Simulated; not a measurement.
# B2Be4O6F2, PBE: a self-consistent calculation at fixed positions

Program: an electronic-structure code (development build), plane waves with its own PAW datasets. The cell is a slab in vacuum. It was generated, and needn't be a real material.

## Input

Lengths are in Å, energies in eV and positions fractional. Keys for the starting density, mixing and convergence are left out.

```yaml
crystal:
  lattice:
    - [8.604496, 0.0, 0.0]
    - [1.171765, -4.390679, 0.0]
    - [0.0, 0.0, 14.418722]
  atoms:
    - { symbol: B, position: [0.274589, 0.445928, 0.112658] }
    - { symbol: B, position: [0.798466, 0.18311, 0.254207] }
    - { symbol: Be, position: [0.346707, 0.896875, 0.196769] }
    - { symbol: Be, position: [0.191251, 0.980121, 0.026877] }
    - { symbol: Be, position: [0.724567, 0.719966, 0.165311] }
    - { symbol: Be, position: [0.82132, 0.17045, 0.062343] }
    - { symbol: O, position: [0.280404, 0.124864, 0.110802] }
    - { symbol: O, position: [0.291801, 0.573899, 0.204548] }
    - { symbol: O, position: [0.257568, 0.591475, 0.024263] }
    - { symbol: O, position: [0.796142, 0.481286, 0.255097] }
    - { symbol: O, position: [0.788678, 0.01762, 0.166846] }
    - { symbol: O, position: [0.758172, 0.534449, 0.056401] }
    - { symbol: F, position: [0.536618, 0.812233, 0.182356] }
    - { symbol: F, position: [0.013169, 0.073406, 0.044266] }
kpoints:
  mp_grid: { grid: [2, 4, 1], shift: [0.5, 0.0, 0.0] }
magnetization:
  spin_polarized: false
scf:
  occupations: { method: fermi_dirac }
  lower_state_search: "off"
hamiltonian:
  pseudopotentials: { kind: paw }
  xc: pbe
basis:
  ecutwfc: 420
```

## Result

- Free energy: -5711.9944 eV per cell, -407.9996 eV per atom (its zero depends on the PAW datasets)
- Energy extrapolated to zero smearing: -5711.9466 eV per cell
- Valence electrons: 64
- k-points at the start of the run: 4
- Spin: not polarised

Electrons near each atom are the smooth valence density's integral over a sphere (radii in Å: B 1.15, Be 1.31, O 0.95, F 0.96). The spheres may overlap, only waves up to 11 Å⁻¹ are summed, and the values aren't ionic charges.

| Atom | Electrons |
|---|---|
| B 1 | 4.48 |
| B 2 | 3.81 |
| Be 3 | 3.59 |
| Be 4 | 3.77 |
| Be 5 | 4.17 |
| Be 6 | 3.35 |
| O 7 | 5.92 |
| O 8 | 5.78 |
| O 9 | 5.79 |
| O 10 | 5.79 |
| O 11 | 5.84 |
| O 12 | 5.61 |
| F 13 | 6.80 |
| F 14 | 6.81 |

Long-wave Fourier components of the smooth valence density, as the integral over the cell of the density times exp(-iG·r), in electrons:

| h k l | d, Å | Re | Im |
|---|---|---|---|
| 0 0 1 | 14.419 | 37.3 | -40.9 |
| 1 0 0 | 8.313 | 0.98 | 0.93 |
| 0 0 2 | 7.209 | -2.70 | -33.8 |
| 1 0 1 | 7.202 | 8.22 | -1.63 |
| 1 0 -1 | 7.202 | -1.35 | -8.69 |
| 1 0 2 | 5.447 | 6.50 | -6.92 |
| 1 0 -2 | 5.447 | 11.7 | -11.8 |
| 0 0 3 | 4.806 | -7.63 | -6.67 |
| 0 1 0 | 4.391 | -2.68 | 3.36 |
| 1 1 0 | 4.376 | 5.40 | -8.44 |
| 0 1 1 | 4.200 | 4.31 | 2.47 |
| 0 1 -1 | 4.200 | -2.09 | -0.53 |
| 1 1 1 | 4.188 | -1.10 | -4.82 |
| 1 1 -1 | 4.188 | 9.97 | -3.53 |

This state isn't known to be the ground state.
